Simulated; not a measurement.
# HgCu2I4, PBE +U: a self-consistent calculation at fixed positions

Program: an electronic-structure code (development build), plane waves with its own PAW datasets. The cell is strained, with displaced atoms. It was generated, and needn't be a real material.

## Input

Lengths are in Å, energies in eV and positions fractional. Keys for the starting density, mixing and convergence are left out.

```yaml
crystal:
  lattice:
    - [6.268634, -0.092726, 0.06509]
    - [-0.092726, 6.094767, -0.160003]
    - [0.065679, -0.161451, 6.27677]
  atoms:
    - { symbol: Hg, position: [0.009341, 0.998489, 0.996688] }
    - { symbol: Cu, position: [0.994458, 0.489785, 0.505403], spin: 1, spin_axis: [0.01046, -0.02571, 0.99961] }
    - { symbol: Cu, position: [0.497797, 0.0051, 0.499652], spin: 1, spin_axis: [0.01046, -0.02571, 0.99961] }
    - { symbol: I, position: [0.269651, 0.254901, 0.281475] }
    - { symbol: I, position: [0.244467, 0.738971, 0.724298] }
    - { symbol: I, position: [0.749093, 0.741552, 0.278828] }
    - { symbol: I, position: [0.753242, 0.254857, 0.716522] }
kpoints:
  mp_grid: { grid: [3, 3, 3], shift: [0.0, 0.5, 0.5] }
magnetization:
  noncollinear: true
  spin_orbit: false
scf:
  occupations: { method: fermi_dirac }
hamiltonian:
  pseudopotentials: { kind: paw }
  xc: pbe
  hubbard:
    projectors: all-electron-ortho-atomic
    sites: [{ species: Cu, l: d, u_eff: 1.53 }]
basis:
  ecutwfc: 420
```

## Result

- Free energy: -57116.5931 eV per cell, -8159.5133 eV per atom (its zero depends on the PAW datasets)
- Energy extrapolated to zero smearing: -57116.5917 eV per cell
- Valence electrons: 126
- k-points at the start of the run: 27
- Spin: spinor wavefunctions, with every site's spin moment under 0.01 μB

Electrons near each atom are the smooth valence density's integral over a sphere (radii in Å: Hg 1.40, Cu 1.40, I 1.40). The spheres may overlap, only waves up to 11 Å⁻¹ are summed, and the values aren't ionic charges.

| Atom | Electrons |
|---|---|
| Hg 1 | 18.55 |
| Cu 2 | 18.58 |
| Cu 3 | 18.49 |
| I 4 | 15.14 |
| I 5 | 15.16 |
| I 6 | 15.11 |
| I 7 | 15.16 |

Eigenvalues of the Hubbard occupation matrices (spin and orbital together):

- Cu 2 3d: 0.99 0.99 0.99 0.99 0.99 0.99 0.99 0.99 0.99 0.99
- Cu 3 3d: 0.99 0.99 0.99 0.99 0.99 0.99 0.99 0.99 0.99 0.99

Long-wave Fourier components of the smooth valence density, as the integral over the cell of the density times exp(-iG·r), in electrons:

| h k l | d, Å | Re | Im |
|---|---|---|---|
| 0 0 1 | 6.269 | -28.8 | 0.93 |
| 1 0 0 | 6.266 | 16.5 | -0.51 |
| 0 1 0 | 6.087 | 14.9 | -1.57 |
| 0 1 -1 | 4.484 | 16.1 | 3.10 |
| 1 0 1 | 4.476 | 16.2 | 1.59 |
| 1 -1 0 | 4.431 | -17.4 | -2.88 |
| 1 0 -1 | 4.389 | 15.5 | -4.99 |
| 1 1 0 | 4.303 | -17.2 | -0.20 |
| 0 1 1 | 4.259 | 15.7 | 2.09 |
| 1 -1 1 | 3.709 | 44.1 | -47.1 |
| 1 1 -1 | 3.587 | 44.9 | -44.8 |
| 1 -1 -1 | 3.534 | 46.9 | 44.7 |
| 1 1 1 | 3.511 | 45.6 | 44.6 |
| 0 0 2 | 3.135 | 3.66 | -0.28 |

This state isn't known to be the ground state.
